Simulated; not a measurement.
# Se2Ir, PBE: a self-consistent calculation at fixed positions

Program: an electronic-structure code (development build), plane waves with its own PAW datasets. The cell is disordered. It was generated, and needn't be a real material.

## Input

Lengths are in Å, energies in eV and positions fractional. Keys for the starting density, mixing and convergence are left out.

```yaml
crystal:
  lattice:
    - [4.303566, -0.327337, 0.114047]
    - [-1.299518, 4.108725, -0.621799]
    - [0.10039, -0.937705, 4.178405]
  atoms:
    - { symbol: Se, position: [0.932768, 0.787994, 0.026998] }
    - { symbol: Se, position: [0.833267, 0.135619, 0.667337] }
    - { symbol: Ir, position: [0.456649, 0.409855, 0.390328] }
kpoints:
  mp_grid: { grid: [5, 5, 5], shift: [0.5, 0.5, 0.5] }
magnetization:
  spin_polarized: false
scf:
  occupations: { method: fermi_dirac, width: 0.0202 }
  lower_state_search: "off"
hamiltonian:
  pseudopotentials: { kind: paw }
  xc: pbe
basis:
  ecutwfc: 420
```

## Result

- Free energy: -22870.4095 eV per cell, -7623.4698 eV per atom (its zero depends on the PAW datasets)
- Energy extrapolated to zero smearing: -22870.4071 eV per cell
- Valence electrons: 49
- k-points at the start of the run: 63
- Spin: not polarised

Electrons near each atom are the smooth valence density's integral over a sphere (radii in Å: Se 1.40, Ir 1.40). The spheres may overlap, only waves up to 11 Å⁻¹ are summed, and the values aren't ionic charges.

| Atom | Electrons |
|---|---|
| Se 1 | 14.86 |
| Se 2 | 14.84 |
| Ir 3 | 15.52 |

Long-wave Fourier components of the smooth valence density, as its integral over the cell times exp(-iG·r), in electrons:

| h k l | d, Å | Re | Im |
|---|---|---|---|
| 0 0 1 | 3.996 | -3.40 | 0.90 |
| 1 0 0 | 3.995 | 5.70 | 12.6 |
| 0 1 0 | 3.777 | 0.85 | -3.73 |
| 1 -1 0 | 3.469 | 14.1 | -1.45 |
| 0 1 -1 | 3.416 | 0.47 | 7.99 |
| 1 -1 1 | 3.039 | -11.3 | -21.6 |
| 1 0 -1 | 2.939 | 23.0 | -7.17 |
| 1 0 1 | 2.724 | 4.88 | 9.91 |
| 0 1 1 | 2.359 | 8.86 | 23.9 |
| 1 1 0 | 2.342 | 12.1 | 16.0 |
| 1 -1 -1 | 2.336 | 11.4 | -1.63 |
| 1 1 -1 | 2.303 | -13.0 | -1.16 |
| 2 -1 0 | 2.125 | -7.15 | -2.10 |
| 1 -2 1 | 2.123 | 1.20 | -14.7 |

This state isn't known to be the ground state.
